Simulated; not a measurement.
# Lu2ClP, r2SCAN: a self-consistent calculation at fixed positions

Program: an electronic-structure code (development build), plane waves with its own PAW datasets. The cell is a known structure type with other elements put in, at an estimated volume, with no exact symmetry. It was generated, and needn't be a real material.

## Input

Lengths are in Å, energies in eV and positions fractional. Keys for the starting density, mixing and convergence are left out.

```yaml
crystal:
  lattice:
    - [4.00336059, 0.04893252, -0.02206416]
    - [-1.95930364, 3.56462884, 0.09115823]
    - [-2.02542091, 1.33068106, 7.11164365]
  atoms:
    - { symbol: Lu, position: [0.228676, 0.772634, 0.685712] }
    - { symbol: Lu, position: [0.771183, 0.236058, 0.307464] }
    - { symbol: Cl, position: [0.998015, 0.998608, 0.001198] }
    - { symbol: P, position: [0.504937, 0.495, 0.494989] }
kpoints:
  mp_grid: { grid: [5, 5, 3], shift: [0.5, 0.5, 0.0] }
magnetization:
  spin_polarized: false
scf:
  occupations: { method: fermi_dirac, width: 0.0109 }
  lower_state_search: "off"
hamiltonian:
  pseudopotentials: { kind: paw }
  xc: r2scan
basis:
  ecutwfc: 500
```

## Result

- Free energy: -31336.0380 eV per cell, -7834.0095 eV per atom (its zero depends on the PAW datasets)
- Energy extrapolated to zero smearing: -31336.0376 eV per cell
- Valence electrons: 62
- k-points at the start of the run: 38
- Spin: not polarised

Electrons near each atom are the smooth valence density's integral over a sphere (radii in Å: Lu 1.40, Cl 1.28, P 1.39). The spheres may overlap, only waves up to 11 Å⁻¹ are summed, and the values aren't ionic charges.

| Atom | Electrons |
|---|---|
| Lu 1 | 22.84 |
| Lu 2 | 22.85 |
| Cl 3 | 6.19 |
| P 4 | 4.81 |

Long-wave Fourier components of the smooth valence density, as its integral over the cell times exp(-iG·r), in electrons:

| h k l | d, Å | Re | Im |
|---|---|---|---|
| 0 0 1 | 7.068 | -15.4 | -0.56 |
| 0 0 2 | 3.534 | -20.0 | -1.07 |
| 0 1 0 | 3.510 | 6.13 | -0.17 |
| 1 0 0 | 3.490 | 6.78 | 0.14 |
| 0 1 1 | 3.444 | -29.0 | 0.38 |
| 1 -1 -1 | 3.431 | 6.75 | 0.30 |
| 1 0 -1 | 3.339 | -28.9 | 0.68 |
| 1 -1 0 | 3.258 | -28.6 | -1.09 |
| 1 0 1 | 2.955 | 34.7 | 0.67 |
| 1 -1 -2 | 2.940 | 34.5 | -0.60 |
| 0 1 -1 | 2.910 | 34.5 | -1.39 |
| 0 1 2 | 2.801 | 21.7 | 0.13 |
| 1 0 -2 | 2.698 | 20.6 | -0.59 |
| 1 -1 1 | 2.640 | 20.3 | 0.97 |

This state isn't known to be the ground state.
